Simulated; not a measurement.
# Sr3Pd3Sn9, r2SCAN: a self-consistent calculation at fixed positions

Program: an electronic-structure code (development build), plane waves with its own PAW datasets. The cell is a slab in vacuum. It was generated, and needn't be a real material.

## Input

Lengths are in Å, energies in eV and positions fractional. Keys for the starting density, mixing and convergence are left out.

```yaml
crystal:
  lattice:
    - [9.398356, 0.0, 0.0]
    - [1.072503, -4.77182, 0.0]
    - [0.0, 0.0, 17.202]
  atoms:
    - { symbol: Sr, position: [0.810375, 0.105104, 0.092591] }
    - { symbol: Sr, position: [0.391389, 0.28344, 0.256006] }
    - { symbol: Sr, position: [0.965722, 0.451123, 0.439706] }
    - { symbol: Pd, position: [0.485653, 0.746409, 0.113163] }
    - { symbol: Pd, position: [0.069619, 0.929605, 0.273363] }
    - { symbol: Pd, position: [0.625434, 0.099492, 0.46112] }
    - { symbol: Sn, position: [0.199226, 0.914909, 0.132546] }
    - { symbol: Sn, position: [0.76514, 0.112, 0.307581] }
    - { symbol: Sn, position: [0.372521, 0.265267, 0.492116] }
    - { symbol: Sn, position: [0.392886, 0.321477, 0.047444] }
    - { symbol: Sn, position: [0.953095, 0.50766, 0.228258] }
    - { symbol: Sn, position: [0.575424, 0.668528, 0.397858] }
    - { symbol: Sn, position: [0.069321, 0.440745, 0.055825] }
    - { symbol: Sn, position: [0.656256, 0.642443, 0.236472] }
    - { symbol: Sn, position: [0.234825, 0.781991, 0.397553] }
kpoints:
  mp_grid: { grid: [2, 4, 1], shift: [0.0, 0.5, 0.0] }
magnetization:
  spin_polarized: false
scf:
  occupations: { method: fermi_dirac }
  lower_state_search: "off"
hamiltonian:
  pseudopotentials: { kind: paw }
  xc: r2scan
basis:
  ecutwfc: 500
```

## Result

- Free energy: -85973.5791 eV per cell, -5731.5719 eV per atom (its zero depends on the PAW datasets)
- Energy extrapolated to zero smearing: -85973.4573 eV per cell
- Valence electrons: 210
- k-points at the start of the run: 4
- Spin: not polarised

Electrons near each atom are the smooth valence density's integral over a sphere (radii in Å: Sr 1.40, Pd 1.40, Sn 1.40). The spheres may overlap, only waves up to 11 Å⁻¹ are summed, and the values aren't ionic charges.

| Atom | Electrons |
|---|---|
| Sr 1 | 7.96 |
| Sr 2 | 7.98 |
| Sr 3 | 7.93 |
| Pd 4 | 17.30 |
| Pd 5 | 17.33 |
| Pd 6 | 17.41 |
| Sn 7 | 12.26 |
| Sn 8 | 12.28 |
| Sn 9 | 12.23 |
| Sn 10 | 12.16 |
| Sn 11 | 12.32 |
| Sn 12 | 12.28 |
| Sn 13 | 12.22 |
| Sn 14 | 12.44 |
| Sn 15 | 12.23 |

Long-wave Fourier components of the smooth valence density, as its integral over the cell times exp(-iG·r), in electrons:

| h k l | d, Å | Re | Im |
|---|---|---|---|
| 0 0 1 | 17.202 | -9.86 | -128 |
| 1 0 0 | 9.170 | -16.0 | -7.13 |
| 0 0 2 | 8.601 | 6.80 | -4.73 |
| 1 0 1 | 8.092 | 16.4 | -19.1 |
| 1 0 -1 | 8.092 | 10.6 | -12.6 |
| 1 0 2 | 6.273 | -46.1 | -16.0 |
| 1 0 -2 | 6.273 | -14.1 | -16.7 |
| 0 0 3 | 5.734 | -14.0 | -39.1 |
| 1 0 3 | 4.862 | 2.27 | 29.0 |
| 1 0 -3 | 4.862 | 33.2 | -26.4 |
| 0 1 0 | 4.772 | 3.67 | 2.98 |
| 1 1 0 | 4.673 | 4.26 | 0.89 |
| 0 1 1 | 4.598 | 5.20 | 0.66 |
| 0 1 -1 | 4.598 | -30.9 | 11.7 |

This state isn't known to be the ground state.
